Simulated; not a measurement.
# Na2In2Al2, PBE: a self-consistent calculation at fixed positions

Program: an electronic-structure code (development build), plane waves with its own PAW datasets. The cell is a known structure type with other elements put in, then strained and with its atoms displaced. It was generated, and needn't be a real material.

## Input

Lengths are in Å, energies in eV and positions fractional. Keys for the starting density, mixing and convergence are left out.

```yaml
crystal:
  lattice:
    - [4.411542, 0.103461, 0.068591]
    - [0.103461, 4.401745, 0.054631]
    - [0.12234, 0.097441, 8.087686]
  atoms:
    - { symbol: Na, position: [0.253414, 0.261982, 0.618735] }
    - { symbol: Na, position: [0.754976, 0.75587, 0.392933] }
    - { symbol: In, position: [0.257038, 0.230833, 0.218089] }
    - { symbol: In, position: [0.741961, 0.7544, 0.790307] }
    - { symbol: Al, position: [0.742946, 0.242526, 0.999111] }
    - { symbol: Al, position: [0.234736, 0.743676, 0.991174] }
kpoints:
  mp_grid: { grid: [4, 4, 3], shift: [0.5, 0.0, 0.0] }
magnetization:
  spin_polarized: false
scf:
  occupations: { method: fermi_dirac }
  lower_state_search: "off"
hamiltonian:
  pseudopotentials: { kind: paw }
  xc: pbe
basis:
  ecutwfc: 420
```

## Result

- Free energy: -15243.3972 eV per cell, -2540.5662 eV per atom (its zero depends on the PAW datasets)
- Energy extrapolated to zero smearing: -15243.3554 eV per cell
- Valence electrons: 50
- k-points at the start of the run: 24
- Spin: not polarised

Electrons near each atom are the smooth valence density's integral over a sphere (radii in Å: Na 1.40, In 1.40, Al 1.40). The spheres may overlap, only waves up to 11 Å⁻¹ are summed, and the values aren't ionic charges.

| Atom | Electrons |
|---|---|
| Na 1 | 8.23 |
| Na 2 | 8.23 |
| In 3 | 11.52 |
| In 4 | 11.58 |
| Al 5 | 1.95 |
| Al 6 | 1.94 |

Long-wave Fourier components of the smooth valence density, as its integral over the cell times exp(-iG·r), in electrons:

| h k l | d, Å | Re | Im |
|---|---|---|---|
| 0 0 1 | 8.083 | -2.64 | 0.48 |
| 1 0 0 | 4.406 | -0.78 | 0.01 |
| 0 1 0 | 4.397 | 1.19 | 0.09 |
| 0 0 2 | 4.042 | -12.3 | 0.87 |
| 1 0 1 | 3.918 | -8.70 | -0.16 |
| 0 1 1 | 3.901 | -7.99 | -1.25 |
| 0 1 -1 | 3.825 | 8.76 | 1.49 |
| 1 0 -1 | 3.821 | 8.05 | 0.43 |
| 1 1 0 | 3.187 | -28.2 | 0.47 |
| 1 -1 0 | 3.043 | 27.5 | -0.29 |
| 1 0 2 | 3.024 | -18.9 | 1.62 |
| 0 1 2 | 3.011 | -20.7 | 1.74 |
| 1 1 1 | 3.005 | 7.07 | -1.13 |
| 0 1 -2 | 2.942 | 18.4 | 0.75 |

This state isn't known to be the ground state.
